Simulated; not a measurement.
# P2ZrH2O6, PBE: a self-consistent calculation at fixed positions

Program: an electronic-structure code (development build), plane waves with its own PAW datasets. The cell is a crystal's, with a point defect. It was generated, and needn't be a real material.

## Input

Lengths are in Å, energies in eV and positions fractional. Keys for the starting density, mixing and convergence are left out.

```yaml
crystal:
  lattice:
    - [5.293802, -0.001899, 0.006514]
    - [-2.648545, 4.583215, -0.002717]
    - [0.006707, 0.000642, 5.439991]
  atoms:
    - { symbol: P, position: [0.333277, 0.632724, 0.293061] }
    - { symbol: P, position: [0.67185, 0.351216, 0.697192] }
    - { symbol: Zr, position: [0.000419, 0.009757, 0.005914] }
    - { symbol: H, position: [0.33751, 0.649724, 0.56235] }
    - { symbol: O, position: [0.666668, 0.341997, 0.443412] }
    - { symbol: O, position: [0.173192, 0.821393, 0.220483] }
    - { symbol: H, position: [0.156975, 0.348575, 0.215074] }
    - { symbol: O, position: [0.654789, 0.816895, 0.214289] }
    - { symbol: O, position: [0.818586, 0.182071, 0.787926] }
    - { symbol: O, position: [0.820432, 0.632754, 0.776294] }
    - { symbol: O, position: [0.341881, 0.168096, 0.775708] }
kpoints:
  mp_grid: { grid: [4, 4, 4], shift: [0.5, 0.5, 0.0] }
magnetization:
  spin_polarized: false
scf:
  occupations: { method: fermi_dirac }
  lower_state_search: "off"
hamiltonian:
  pseudopotentials: { kind: paw }
  xc: pbe
basis:
  ecutwfc: 420
```

## Result

- Free energy: -9134.5098 eV per cell, -830.4100 eV per atom (its zero depends on the PAW datasets)
- Energy extrapolated to zero smearing: -9134.5098 eV per cell
- Valence electrons: 60
- k-points at the start of the run: 32
- Spin: not polarised

Electrons near each atom are the smooth valence density's integral over a sphere (radii in Å: P 1.39, Zr 1.40, H 0.66, O 0.95). The spheres may overlap, only waves up to 11 Å⁻¹ are summed, and the values aren't ionic charges.

| Atom | Electrons |
|---|---|
| P 1 | 6.87 |
| P 2 | 11.65 |
| Zr 3 | 10.55 |
| H 4 | 0.69 |
| O 5 | 6.05 |
| O 6 | 5.81 |
| H 7 | 0.84 |
| O 8 | 5.95 |
| O 9 | 5.96 |
| O 10 | 6.14 |
| O 11 | 5.92 |

Long-wave Fourier components of the smooth valence density, as its integral over the cell times exp(-iG·r), in electrons:

| h k l | d, Å | Re | Im |
|---|---|---|---|
| 0 0 1 | 5.440 | 6.48 | 2.73 |
| 1 -1 0 | 4.585 | 4.21 | -8.37 |
| 1 0 0 | 4.583 | 3.85 | 8.42 |
| 0 1 0 | 4.582 | 6.48 | -1.15 |
| 1 -1 1 | 3.510 | 17.4 | 5.19 |
| 1 0 1 | 3.509 | 3.12 | -0.35 |
| 0 1 1 | 3.505 | 26.1 | 1.88 |
| 0 1 -1 | 3.504 | -2.85 | 5.35 |
| 1 -1 -1 | 3.503 | 1.74 | 2.38 |
| 1 0 -1 | 3.501 | 17.6 | -4.63 |
| 0 0 2 | 2.720 | -13.0 | 2.99 |
| 2 -1 0 | 2.647 | 0.50 | -0.16 |
| 1 -2 0 | 2.647 | 7.48 | 0.81 |
| 1 1 0 | 2.645 | 7.35 | -1.92 |

This state isn't known to be the ground state.
